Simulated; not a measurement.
# Pr2Fe4, a composed functional: a self-consistent calculation at fixed positions

Program: an electronic-structure code (development build), plane waves with its own PAW datasets. The cell matches entry 1523021 of the Crystallography Open Database, at 1.017 times its volume per atom.

## Input

Lengths are in Å, energies in eV and positions fractional. Keys for the starting density, mixing and convergence are left out.

```yaml
crystal:
  lattice:
    - [0.0, 3.876844, 3.876844]
    - [3.876844, 0.0, 3.876844]
    - [3.876844, 3.876844, 0.0]
  atoms:
    - { symbol: Pr, position: [0.0, 0.0, 0.0] }
    - { symbol: Pr, position: [0.25, 0.25, 0.25] }
    - { symbol: Fe, position: [0.625, 0.625, 0.625] }
    - { symbol: Fe, position: [0.125, 0.625, 0.625] }
    - { symbol: Fe, position: [0.625, 0.625, 0.125] }
    - { symbol: Fe, position: [0.625, 0.125, 0.625] }
kpoints:
  mp_grid: { grid: [4, 4, 4], shift: [0.0, 0.0, 0.0] }
magnetization:
  spin_polarized: false
scf:
  occupations: { method: fermi_dirac }
  lower_state_search: "off"
hamiltonian:
  pseudopotentials: { kind: paw }
  xc: { exchange: { pbe: 0.64, rpbe: 0.36 }, correlation: pbe }
basis:
  ecutwfc: 420
```

## Result

- Free energy: -31802.0666 eV per cell, -5300.3444 eV per atom (its zero depends on the PAW datasets)
- Energy extrapolated to zero smearing: -31801.5829 eV per cell
- Valence electrons: 90
- k-points at the start of the run: 8
- Spin: not polarised

Electrons near each atom are the smooth valence density's integral over a sphere (radii in Å: Pr 1.40, Fe 1.40). The spheres may overlap, only waves up to 11 Å⁻¹ are summed, and the values aren't ionic charges.

| Atom | Electrons |
|---|---|
| Pr 1 | 10.45 |
| Pr 2 | 10.45 |
| Fe 3 | 15.41 |
| Fe 4 | 15.41 |
| Fe 5 | 15.41 |
| Fe 6 | 15.41 |

Long-wave Fourier components of the smooth valence density, as its integral over the cell times exp(-iG·r), in electrons:

| h k l | d, Å | Re | Im |
|---|---|---|---|
| 1 1 1 | 4.477 | -10.7 | -10.7 |
| 0 1 0 | 4.477 | -10.7 | 10.7 |
| 1 0 0 | 4.477 | -10.7 | 10.7 |
| 0 0 1 | 4.477 | -10.7 | 10.7 |
| 1 1 2 | 2.741 | 9.60 | 0.00 |
| 1 2 1 | 2.741 | 9.60 | 0.00 |
| 1 -1 0 | 2.741 | 9.60 | 0.00 |
| 2 1 1 | 2.741 | 9.60 | 0.00 |
| 0 1 -1 | 2.741 | 9.60 | 0.00 |
| 1 0 -1 | 2.741 | 9.60 | 0.00 |
| 0 2 1 | 2.338 | 17.2 | 17.2 |
| 1 2 2 | 2.338 | 17.2 | -17.2 |
| 2 0 1 | 2.338 | 17.2 | 17.2 |
| 2 1 2 | 2.338 | 17.2 | -17.2 |

This state isn't known to be the ground state.
